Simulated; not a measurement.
# Cd6Nb2O3ClK, a composed functional: a self-consistent calculation at fixed positions

Program: an electronic-structure code (development build), plane waves with its own PAW datasets. The cell is a stack of two films. It was generated, and needn't be a real material.

## Input

Lengths are in Å, energies in eV and positions fractional. Keys for the starting density, mixing and convergence are left out.

```yaml
crystal:
  lattice:
    - [4.241622, 0.017242, 0.022526]
    - [0.161466, -4.130396, -0.002192]
    - [0.070787, 0.009887, 13.257057]
  atoms:
    - { symbol: Cd, position: [0.469216, 0.767492, 0.076129] }
    - { symbol: Cd, position: [0.467011, 0.750983, 0.392473] }
    - { symbol: Cd, position: [0.473329, 0.249426, 0.235973] }
    - { symbol: Cd, position: [0.456267, 0.25192, 0.545739] }
    - { symbol: Cd, position: [0.974496, 0.752824, 0.235621] }
    - { symbol: Cd, position: [0.975149, 0.760597, 0.547427] }
    - { symbol: Nb, position: [0.985817, 0.241261, 0.081757] }
    - { symbol: Nb, position: [0.981233, 0.265697, 0.392877] }
    - { symbol: O, position: [0.754813, 0.509252, 0.904466] }
    - { symbol: O, position: [0.216998, 0.465258, 0.737461] }
    - { symbol: O, position: [0.250817, 0.008769, 0.90075] }
    - { symbol: Cl, position: [0.120669, 0.36533, 0.861937] }
    - { symbol: K, position: [0.586002, 0.829949, 0.708012] }
kpoints:
  mp_grid: { grid: [4, 4, 2], shift: [0.5, 0.5, 0.0] }
magnetization:
  spin_polarized: false
scf:
  occupations: { method: fermi_dirac, width: 0.0107 }
  lower_state_search: "off"
hamiltonian:
  pseudopotentials: { kind: paw }
  xc:
    exchange: { pbe: { weight: 1.0, kappa: 0.641, mu: 0.1904 } }
    correlation: lda
basis:
  ecutwfc: 420
```

## Result

- Free energy: -63191.1191 eV per cell, -4860.8553 eV per atom (its zero depends on the PAW datasets)
- Energy extrapolated to zero smearing: -63191.1170 eV per cell
- Valence electrons: 180
- k-points at the start of the run: 16
- Spin: not polarised

Electrons near each atom are the smooth valence density's integral over a sphere (radii in Å: Cd 1.40, Nb 1.40, O 0.95, Cl 1.28, K 1.40). The spheres may overlap, only waves up to 11 Å⁻¹ are summed, and the values aren't ionic charges.

| Atom | Electrons |
|---|---|
| Cd 1 | 18.88 |
| Cd 2 | 19.04 |
| Cd 3 | 19.03 |
| Cd 4 | 18.93 |
| Cd 5 | 19.04 |
| Cd 6 | 18.93 |
| Nb 7 | 11.13 |
| Nb 8 | 11.33 |
| O 9 | 5.55 |
| O 10 | 5.63 |
| O 11 | 5.63 |
| Cl 12 | 7.10 |
| K 13 | 8.03 |

Long-wave Fourier components of the smooth valence density, as its integral over the cell times exp(-iG·r), in electrons:

| h k l | d, Å | Re | Im |
|---|---|---|---|
| 0 0 1 | 13.257 | -19.4 | -36.6 |
| 0 0 2 | 6.628 | 7.76 | -10.5 |
| 0 0 3 | 4.419 | -17.0 | 10.8 |
| 1 0 0 | 4.239 | -14.0 | -11.5 |
| 0 1 0 | 4.131 | -2.42 | 15.0 |
| 1 0 1 | 4.050 | 4.51 | 4.70 |
| 1 0 -1 | 4.025 | -0.20 | -6.49 |
| 0 1 -1 | 3.946 | -6.02 | 2.57 |
| 0 1 1 | 3.942 | 4.85 | -7.22 |
| 1 0 2 | 3.588 | 0.16 | 3.12 |
| 1 0 -2 | 3.554 | -5.74 | -3.57 |
| 0 1 -2 | 3.508 | -0.03 | 9.01 |
| 0 1 2 | 3.504 | 7.86 | -3.07 |
| 0 0 4 | 3.314 | 6.21 | -16.1 |

This state isn't known to be the ground state.
